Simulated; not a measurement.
# Ni2Sb2Se2, r2SCAN: a self-consistent calculation at fixed positions

Program: an electronic-structure code (development build), plane waves with its own PAW datasets. The cell is a known structure type with other elements put in, then strained and with its atoms displaced. It was generated, and needn't be a real material.

## Input

Lengths are in Å, energies in eV and positions fractional. Keys for the starting density, mixing and convergence are left out.

```yaml
crystal:
  lattice:
    - [5.025125, 0.016158, -0.02157]
    - [0.019405, 6.117959, 0.002598]
    - [-0.015971, 0.001602, 3.690198]
  atoms:
    - { symbol: Ni, position: [0.279426, 0.989549, 0.999999] }
    - { symbol: Ni, position: [0.698197, 0.509219, 0.505115] }
    - { symbol: Sb, position: [0.048239, 0.364372, 0.012327] }
    - { symbol: Sb, position: [0.953064, 0.874276, 0.50342] }
    - { symbol: Se, position: [0.444032, 0.637048, 0.99671] }
    - { symbol: Se, position: [0.537314, 0.129735, 0.534835] }
kpoints:
  mp_grid: { grid: [4, 3, 5], shift: [0.0, 0.0, 0.0] }
magnetization:
  spin_polarized: false
scf:
  occupations: { method: cold, width: 0.0252 }
  lower_state_search: "off"
hamiltonian:
  pseudopotentials: { kind: paw }
  xc: r2scan
basis:
  ecutwfc: 500
```

## Result

- Free energy: -35646.5860 eV per cell, -5941.0977 eV per atom (its zero depends on the PAW datasets)
- Energy extrapolated to zero smearing: -35646.5860 eV per cell
- Valence electrons: 98
- k-points at the start of the run: 31
- Spin: not polarised

Electrons near each atom are the smooth valence density's integral over a sphere (radii in Å: Ni 1.38, Sb 1.40, Se 1.40). The spheres may overlap, only waves up to 11 Å⁻¹ are summed, and the values aren't ionic charges.

| Atom | Electrons |
|---|---|
| Ni 1 | 18.02 |
| Ni 2 | 17.84 |
| Sb 3 | 13.11 |
| Sb 4 | 13.15 |
| Se 5 | 15.27 |
| Se 6 | 15.20 |

Long-wave Fourier components of the smooth valence density, as the integral over the cell of the density times exp(-iG·r), in electrons:

| h k l | d, Å | Re | Im |
|---|---|---|---|
| 0 1 0 | 6.118 | 1.06 | 1.96 |
| 1 0 0 | 5.025 | -11.3 | -2.19 |
| 1 1 0 | 3.895 | 2.79 | -21.1 |
| 1 -1 0 | 3.871 | 0.88 | -19.2 |
| 0 0 1 | 3.690 | 0.26 | 2.81 |
| 0 1 1 | 3.161 | 1.44 | 4.79 |
| 0 1 -1 | 3.159 | -0.33 | 1.42 |
| 0 2 0 | 3.059 | 23.8 | -3.81 |
| 1 0 -1 | 2.987 | 3.07 | -34.6 |
| 1 0 1 | 2.962 | 0.79 | -40.6 |
| 1 1 -1 | 2.687 | 0.13 | -24.9 |
| 1 -1 -1 | 2.681 | -8.51 | 26.6 |
| 1 1 1 | 2.671 | -3.57 | -25.1 |
| 1 -1 1 | 2.661 | -4.42 | 24.0 |

This state isn't known to be the ground state. Spin polarisation was switched off, and a magnetic state may lie much lower.
